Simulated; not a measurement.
# TeSc, LDA: a self-consistent calculation at fixed positions

Program: an electronic-structure code (development build), plane waves with its own PAW datasets. The cell is a known structure type with other elements put in, at an estimated volume. It was generated, and needn't be a real material.

## Input

Lengths are in Å, energies in eV and positions fractional. Keys for the starting density, mixing and convergence are left out.

```yaml
crystal:
  lattice:
    - [3.522561, 0.0, 0.0]
    - [0.0, 3.522561, 0.0]
    - [0.0, 0.0, 3.522561]
  atoms:
    - { symbol: Te, position: [0.5, 0.5, 0.5] }
    - { symbol: Sc, position: [0.0, 0.0, 0.0] }
kpoints:
  mp_grid: { grid: [5, 5, 5], shift: [0.5, 0.5, 0.5] }
magnetization:
  spin_polarized: false
scf:
  occupations: { method: fermi_dirac }
  lower_state_search: "off"
hamiltonian:
  pseudopotentials: { kind: paw }
  xc: lda
basis:
  ecutwfc: 420
```

## Result

- Free energy: -8918.2776 eV per cell, -4459.1388 eV per atom (its zero depends on the PAW datasets)
- Energy extrapolated to zero smearing: -8918.2376 eV per cell
- Valence electrons: 27
- k-points at the start of the run: 10
- Spin: not polarised

Electrons near each atom are the smooth valence density's integral over a sphere (radii in Å: Te 1.40, Sc 1.40). The spheres may overlap, only waves up to 11 Å⁻¹ are summed, and the values aren't ionic charges.

| Atom | Electrons |
|---|---|
| Te 1 | 14.30 |
| Sc 2 | 9.59 |

Long-wave Fourier components of the smooth valence density, as its integral over the cell times exp(-iG·r), in electrons:

| h k l | d, Å | Re | Im |
|---|---|---|---|
| 0 0 1 | 3.523 | -3.53 | 0.00 |
| 0 1 0 | 3.523 | -3.53 | 0.00 |
| 1 0 0 | 3.523 | -3.53 | 0.00 |
| 0 1 1 | 2.491 | 13.1 | 0.00 |
| 0 1 -1 | 2.491 | 13.1 | 0.00 |
| 1 0 1 | 2.491 | 13.1 | 0.00 |
| 1 0 -1 | 2.491 | 13.1 | 0.00 |
| 1 1 0 | 2.491 | 13.1 | 0.00 |
| 1 -1 0 | 2.491 | 13.1 | 0.00 |
| 1 1 1 | 2.034 | -1.91 | 0.00 |
| 1 1 -1 | 2.034 | -1.91 | 0.00 |
| 1 -1 1 | 2.034 | -1.91 | 0.00 |
| 1 -1 -1 | 2.034 | -1.91 | 0.00 |
| 0 0 2 | 1.761 | 8.31 | 0.00 |

This state isn't known to be the ground state.
